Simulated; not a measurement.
# CaNMn3, a composed functional: a self-consistent calculation at fixed positions

Program: an electronic-structure code (development build), plane waves with its own PAW datasets. The cell is a known structure type with other elements put in, at an estimated volume. It was generated, and needn't be a real material.

## Input

Lengths are in Å, energies in eV and positions fractional. Keys for the starting density, mixing and convergence are left out.

```yaml
crystal:
  lattice:
    - [4.14694355, 0.0, 0.0]
    - [0.0, 4.14694355, 0.0]
    - [0.0, 0.0, 4.14694355]
  atoms:
    - { symbol: Ca, position: [0.0, 0.0, 0.0] }
    - { symbol: "N", position: [0.5, 0.5, 0.5] }
    - { symbol: Mn, position: [0.0, 0.5, 0.5], spin: 4.5 }
    - { symbol: Mn, position: [0.5, 0.0, 0.5], spin: -4.5 }
    - { symbol: Mn, position: [0.5, 0.5, 0.0], spin: 4.5 }
kpoints:
  mp_grid: { grid: [3, 3, 3], shift: [0, 0, 0] }
magnetization:
  spin_polarized: true
scf:
  occupations: { method: fermi_dirac }
hamiltonian:
  pseudopotentials: { kind: paw }
  xc:
    exchange: pbe
    correlation: pbe
    exx: { coeff: 0.32, omega: 0.146 }
basis:
  ecutwfc: 420
```

## Result

The hybrid ran on the mesh above. Its free energy and density were then corrected to a 4×4×4 mesh, by adding the change that a PBE run showed between the two meshes.

- Free energy: -13894.9254 eV per cell, -2778.9851 eV per atom (its zero depends on the PAW datasets)
- Valence electrons: 60
- k-points at the start of the run: 6
- Spin: collinear
- Total spin moment of the cell: about 3.5 μB

Electrons near each atom are the smooth valence density's integral over a sphere (radii in Å: Ca 1.40, N 1.02, Mn 1.40). The spheres may overlap, only waves up to 11 Å⁻¹ are summed, and the values aren't ionic charges. The spin moments are the program's own, from other spheres that don't overlap.

| Atom | Electrons | Spin moment, μB |
|---|---|---|
| Ca 1 | 8.79 | -0.10 |
| N 2 | 5.00 | -0.06 |
| Mn 3 | 14.47 | 3.64 |
| Mn 4 | 14.47 | -3.63 |
| Mn 5 | 14.47 | 3.64 |

Long-wave Fourier components of the smooth valence density, as its integral over the cell times exp(-iG·r), in electrons:

| h k l | d, Å | Re | Im |
|---|---|---|---|
| 0 0 1 | 4.147 | -9.08 | 0.00 |
| 0 1 0 | 4.147 | -9.01 | 0.00 |
| 1 0 0 | 4.147 | -9.08 | 0.00 |
| 0 1 1 | 2.932 | -1.39 | 0.00 |
| 0 1 -1 | 2.932 | -1.39 | 0.00 |
| 1 0 1 | 2.932 | -1.45 | 0.00 |
| 1 0 -1 | 2.932 | -1.45 | 0.00 |
| 1 1 0 | 2.932 | -1.39 | 0.00 |
| 1 -1 0 | 2.932 | -1.39 | 0.00 |
| 1 1 1 | 2.394 | 28.1 | 0.00 |
| 1 1 -1 | 2.394 | 28.1 | 0.00 |
| 1 -1 1 | 2.394 | 28.1 | 0.00 |
| 1 -1 -1 | 2.394 | 28.1 | 0.00 |
| 0 0 2 | 2.074 | 29.6 | 0.00 |

This state isn't known to be the ground state.
